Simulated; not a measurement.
# Na2As4In2Rb4, PBEsol: a self-consistent calculation at fixed positions

Program: an electronic-structure code (development build), plane waves with its own PAW datasets. The cell is a known structure type with other elements put in, at an estimated volume, with no exact symmetry. It was generated, and needn't be a real material.

## Input

Lengths are in Å, energies in eV and positions fractional. Keys for the starting density, mixing and convergence are left out.

```yaml
crystal:
  lattice:
    - [0.01909449, -0.01952373, 6.86492508]
    - [6.73465191, -0.0080256, 0.01906079]
    - [3.34871819, 7.63590661, -3.44493513]
  atoms:
    - { symbol: Na, position: [0.19079, 0.065908, 0.947404] }
    - { symbol: Na, position: [0.735997, 0.028701, 0.987254] }
    - { symbol: As, position: [0.587231, 0.579222, 0.241762] }
    - { symbol: As, position: [0.372244, 0.39777, 0.776957] }
    - { symbol: As, position: [0.889142, 0.819644, 0.772231] }
    - { symbol: As, position: [0.058271, 0.170937, 0.173952] }
    - { symbol: In, position: [0.760368, 0.471276, 0.024047] }
    - { symbol: In, position: [0.227748, 0.516462, 0.047055] }
    - { symbol: Rb, position: [0.8262, 0.395189, 0.634937] }
    - { symbol: Rb, position: [0.17885, 0.517627, 0.411082] }
    - { symbol: Rb, position: [0.626429, 0.0872, 0.348395] }
    - { symbol: Rb, position: [0.325131, 0.933083, 0.647216] }
kpoints:
  mp_grid: { grid: [3, 3, 3], shift: [0.0, 0.0, 0.0] }
magnetization:
  spin_polarized: false
scf:
  occupations: { method: fermi_dirac }
  lower_state_search: "off"
hamiltonian:
  pseudopotentials: { kind: paw }
  xc: pbesol
basis:
  ecutwfc: 420
```

## Result

- Free energy: -46125.8921 eV per cell, -3843.8243 eV per atom (its zero depends on the PAW datasets)
- Energy extrapolated to zero smearing: -46125.8870 eV per cell
- Valence electrons: 140
- k-points at the start of the run: 14
- Spin: not polarised

Electrons near each atom are the smooth valence density's integral over a sphere (radii in Å: Na 1.40, As 1.40, In 1.40, Rb 1.40). The spheres may overlap, only waves up to 11 Å⁻¹ are summed, and the values aren't ionic charges.

| Atom | Electrons |
|---|---|
| Na 1 | 8.36 |
| Na 2 | 8.36 |
| As 3 | 14.04 |
| As 4 | 14.01 |
| As 5 | 13.95 |
| As 6 | 14.19 |
| In 7 | 11.47 |
| In 8 | 11.49 |
| Rb 9 | 7.51 |
| Rb 10 | 7.52 |
| Rb 11 | 7.51 |
| Rb 12 | 7.47 |

Long-wave Fourier components of the smooth valence density, as its integral over the cell times exp(-iG·r), in electrons:

| h k l | d, Å | Re | Im |
|---|---|---|---|
| 0 0 1 | 7.630 | 30.0 | 1.20 |
| 1 0 -1 | 6.274 | 4.32 | -2.85 |
| 1 0 0 | 6.247 | 4.63 | 0.40 |
| 0 1 0 | 6.167 | -17.4 | -11.3 |
| 0 1 1 | 6.156 | -11.5 | 1.16 |
| 1 1 0 | 4.821 | 4.88 | 0.97 |
| 1 -1 -1 | 4.794 | -1.54 | 0.23 |
| 1 0 -2 | 4.098 | 9.27 | 6.63 |
| 1 1 -1 | 4.086 | 28.9 | 3.59 |
| 1 0 1 | 4.076 | 12.8 | 4.20 |
| 1 1 1 | 4.065 | -21.3 | -9.37 |
| 0 1 -1 | 4.064 | 6.33 | -14.7 |
| 1 -1 -2 | 4.064 | -38.4 | -0.74 |
| 1 -1 0 | 4.055 | 24.6 | 6.19 |

This state isn't known to be the ground state.
